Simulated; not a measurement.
# Li2Cr2O4, a composed functional +U: a self-consistent calculation at fixed positions

Program: an electronic-structure code (development build), plane waves with its own PAW datasets. The cell is a known structure type with other elements put in, at an estimated volume. It was generated, and needn't be a real material.

## Input

Lengths are in Å, energies in eV and positions fractional. Keys for the starting density, mixing and convergence are left out.

```yaml
crystal:
  lattice:
    - [1.380671, 0.797134, 4.672747]
    - [-1.380671, 2.391392, 0.0]
    - [1.380671, 3.98565, -4.672747]
  atoms:
    - { symbol: Li, position: [0.0, 0.0, 0.0] }
    - { symbol: Li, position: [0.5, 0.0, 0.5] }
    - { symbol: Cr, position: [0.0, 0.5, 0.5], spin: 3.0 }
    - { symbol: Cr, position: [0.5, 0.5, 0.0], spin: -3.0 }
    - { symbol: O, position: [0.475, 0.2375, 0.7625] }
    - { symbol: O, position: [0.975, 0.2375, 0.2625] }
    - { symbol: O, position: [0.025, 0.7625, 0.7375] }
    - { symbol: O, position: [0.525, 0.7625, 0.2375] }
kpoints:
  mp_grid: { grid: [5, 7, 4], shift: [0.5, 0.0, 0.5] }
magnetization:
  spin_polarized: true
scf:
  occupations: { method: cold, width: 0.0229 }
hamiltonian:
  pseudopotentials: { kind: paw }
  xc:
    exchange: { pbe: { weight: 1.0, kappa: 0.751, mu: 0.2507 } }
    correlation: pbe
  hubbard:
    projectors: all-electron-ortho-atomic
    sites: [{ species: Cr, l: d, u: 2.9, j: 0.89 }]
basis:
  ecutwfc: 420
```

## Result

- Free energy: -9465.3654 eV per cell, -1183.1707 eV per atom (its zero depends on the PAW datasets)
- Energy extrapolated to zero smearing: -9465.3654 eV per cell
- Valence electrons: 58
- k-points at the start of the run: 70
- Spin: collinear
- Total spin moment of the cell: about 0.0 μB

Electrons near each atom are the smooth valence density's integral over a sphere (radii in Å: Li 1.40, Cr 1.40, O 0.95). The spheres may overlap, only waves up to 11 Å⁻¹ are summed, and the values aren't ionic charges. The spin moments are the program's own, from other spheres that don't overlap.

| Atom | Electrons | Spin moment, μB |
|---|---|---|
| Li 1 | 3.59 | 0.00 |
| Li 2 | 3.59 | 0.00 |
| Cr 3 | 15.38 | 2.16 |
| Cr 4 | 15.38 | -2.16 |
| O 5 | 5.92 | -0.03 |
| O 6 | 5.92 | 0.03 |
| O 7 | 5.92 | 0.03 |
| O 8 | 5.92 | -0.03 |

Long-wave Fourier components of the smooth valence density, as its integral over the cell times exp(-iG·r), in electrons:

| h k l | d, Å | Re | Im |
|---|---|---|---|
| 1 0 -1 | 4.673 | -23.4 | 0.00 |
| 1 0 1 | 2.357 | -11.2 | 0.00 |
| 0 1 0 | 2.357 | -11.2 | 0.00 |
| 0 1 2 | 2.357 | -11.2 | 0.00 |
| 2 0 -2 | 2.336 | 5.58 | 0.00 |
| 1 1 1 | 2.263 | 4.12 | 0.00 |
| 1 -1 -1 | 2.263 | 4.12 | 0.00 |
| 0 0 2 | 2.263 | 4.15 | 0.00 |
| 2 0 0 | 1.975 | 27.6 | 0.00 |
| 1 1 -1 | 1.975 | 27.6 | 0.00 |
| 1 -1 -3 | 1.975 | 27.6 | 0.00 |
| 2 1 0 | 1.819 | -5.02 | 0.00 |
| 2 -1 -2 | 1.819 | -5.02 | 0.00 |
| 1 0 -3 | 1.819 | -5.05 | 0.00 |

This state isn't known to be the ground state.
